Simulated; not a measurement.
# In3Li2O4As, PBE: a self-consistent calculation at fixed positions

Program: an electronic-structure code (development build), plane waves with its own PAW datasets. The cell is a stack of two films. It was generated, and needn't be a real material.

## Input

Lengths are in Å, energies in eV and positions fractional. Keys for the starting density, mixing and convergence are left out.

```yaml
crystal:
  lattice:
    - [5.043704, -0.043001, -0.042353]
    - [1.996859, -4.025822, -0.094197]
    - [-0.071238, 0.167042, 8.431567]
  atoms:
    - { symbol: In, position: [0.331674, 0.850407, 0.078052] }
    - { symbol: In, position: [0.07208, 0.969749, 0.500578] }
    - { symbol: Li, position: [0.467145, 0.299615, 0.364756] }
    - { symbol: Li, position: [0.90242, 0.592267, 0.205215] }
    - { symbol: O, position: [0.901568, 0.998894, 0.226447] }
    - { symbol: O, position: [0.319271, 0.370148, 0.059726] }
    - { symbol: O, position: [0.490452, 0.786561, 0.343943] }
    - { symbol: O, position: [0.125294, 0.457916, 0.497247] }
    - { symbol: In, position: [0.799905, 0.760672, 0.904393] }
    - { symbol: As, position: [0.799788, 0.713317, 0.640487] }
kpoints:
  mp_grid: { grid: [4, 5, 2], shift: [0.0, 0.0, 0.5] }
magnetization:
  spin_polarized: false
scf:
  occupations: { method: fermi_dirac }
  lower_state_search: "off"
hamiltonian:
  pseudopotentials: { kind: paw }
  xc: pbe
basis:
  ecutwfc: 420
```

## Result

- Free energy: -24325.4383 eV per cell, -2432.5438 eV per atom (its zero depends on the PAW datasets)
- Energy extrapolated to zero smearing: -24325.4055 eV per cell
- Valence electrons: 84
- k-points at the start of the run: 20
- Spin: not polarised

Electrons near each atom are the smooth valence density's integral over a sphere (radii in Å: In 1.40, Li 1.40, O 0.95, As 1.40). The spheres may overlap, only waves up to 11 Å⁻¹ are summed, and the values aren't ionic charges.

| Atom | Electrons |
|---|---|
| In 1 | 11.44 |
| In 2 | 11.43 |
| Li 3 | 3.01 |
| Li 4 | 3.31 |
| O 5 | 5.52 |
| O 6 | 5.51 |
| O 7 | 5.52 |
| O 8 | 5.65 |
| In 9 | 11.64 |
| As 10 | 14.40 |

Long-wave Fourier components of the smooth valence density, as its integral over the cell times exp(-iG·r), in electrons:

| h k l | d, Å | Re | Im |
|---|---|---|---|
| 0 0 1 | 8.426 | -4.32 | -5.62 |
| 1 0 0 | 4.499 | 10.8 | 3.26 |
| 0 0 2 | 4.213 | 15.6 | -9.88 |
| 1 1 0 | 4.030 | -12.6 | 1.08 |
| 0 1 0 | 4.006 | 7.85 | 29.0 |
| 1 0 1 | 3.973 | -27.9 | 4.89 |
| 1 0 -1 | 3.965 | 2.98 | -9.65 |
| 1 1 -1 | 3.689 | 2.31 | 16.7 |
| 0 1 -1 | 3.674 | 7.38 | 8.19 |
| 1 1 1 | 3.584 | -6.13 | -14.5 |
| 0 1 1 | 3.565 | -7.97 | -4.85 |
| 1 0 2 | 3.079 | 0.19 | -20.4 |
| 1 0 -2 | 3.071 | 7.13 | -11.6 |
| 1 1 -2 | 2.967 | 3.07 | -1.68 |

This state isn't known to be the ground state.
